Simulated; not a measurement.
# Pt3Bi, r2SCAN: a self-consistent calculation at fixed positions

Program: an electronic-structure code (development build), plane waves with its own PAW datasets. The cell is a known structure type with other elements put in, at an estimated volume. It was generated, and needn't be a real material.

## Input

Lengths are in Å, energies in eV and positions fractional. Keys for the starting density, mixing and convergence are left out.

```yaml
crystal:
  lattice:
    - [4.238428, 0.0, 0.0]
    - [0.0, 4.238428, 0.0]
    - [0.0, 0.0, 4.238428]
  atoms:
    - { symbol: Pt, position: [0.0, 0.5, 0.5] }
    - { symbol: Pt, position: [0.5, 0.0, 0.5] }
    - { symbol: Pt, position: [0.5, 0.5, 0.0] }
    - { symbol: Bi, position: [0.0, 0.0, 0.0] }
kpoints:
  mp_grid: { grid: [4, 4, 4], shift: [0.0, 0.0, 0.0] }
magnetization:
  spin_polarized: false
scf:
  occupations: { method: fermi_dirac }
  lower_state_search: "off"
hamiltonian:
  pseudopotentials: { kind: paw }
  xc: r2scan
basis:
  ecutwfc: 500
```

## Result

- Free energy: -50021.0814 eV per cell, -12505.2703 eV per atom (its zero depends on the PAW datasets)
- Energy extrapolated to zero smearing: -50021.0249 eV per cell
- Valence electrons: 69
- k-points at the start of the run: 10
- Spin: not polarised

Electrons near each atom are the smooth valence density's integral over a sphere (radii in Å: Pt 1.40, Bi 1.40). The spheres may overlap, only waves up to 11 Å⁻¹ are summed, and the values aren't ionic charges.

| Atom | Electrons |
|---|---|
| Pt 1 | 16.87 |
| Pt 2 | 16.87 |
| Pt 3 | 16.87 |
| Bi 4 | 12.77 |

Long-wave Fourier components of the smooth valence density, as its integral over the cell times exp(-iG·r), in electrons:

| h k l | d, Å | Re | Im |
|---|---|---|---|
| 0 0 1 | 4.238 | -3.41 | 0.00 |
| 0 1 0 | 4.238 | -3.41 | 0.00 |
| 1 0 0 | 4.238 | -3.41 | 0.00 |
| 0 1 1 | 2.997 | -3.04 | 0.00 |
| 0 1 -1 | 2.997 | -3.04 | 0.00 |
| 1 0 1 | 2.997 | -3.04 | 0.00 |
| 1 0 -1 | 2.997 | -3.04 | 0.00 |
| 1 1 0 | 2.997 | -3.04 | 0.00 |
| 1 -1 0 | 2.997 | -3.04 | 0.00 |
| 1 1 1 | 2.447 | 32.1 | 0.00 |
| 1 1 -1 | 2.447 | 32.1 | 0.00 |
| 1 -1 1 | 2.447 | 32.1 | 0.00 |
| 1 -1 -1 | 2.447 | 32.1 | 0.00 |
| 0 0 2 | 2.119 | 26.0 | 0.00 |

This state isn't known to be the ground state.
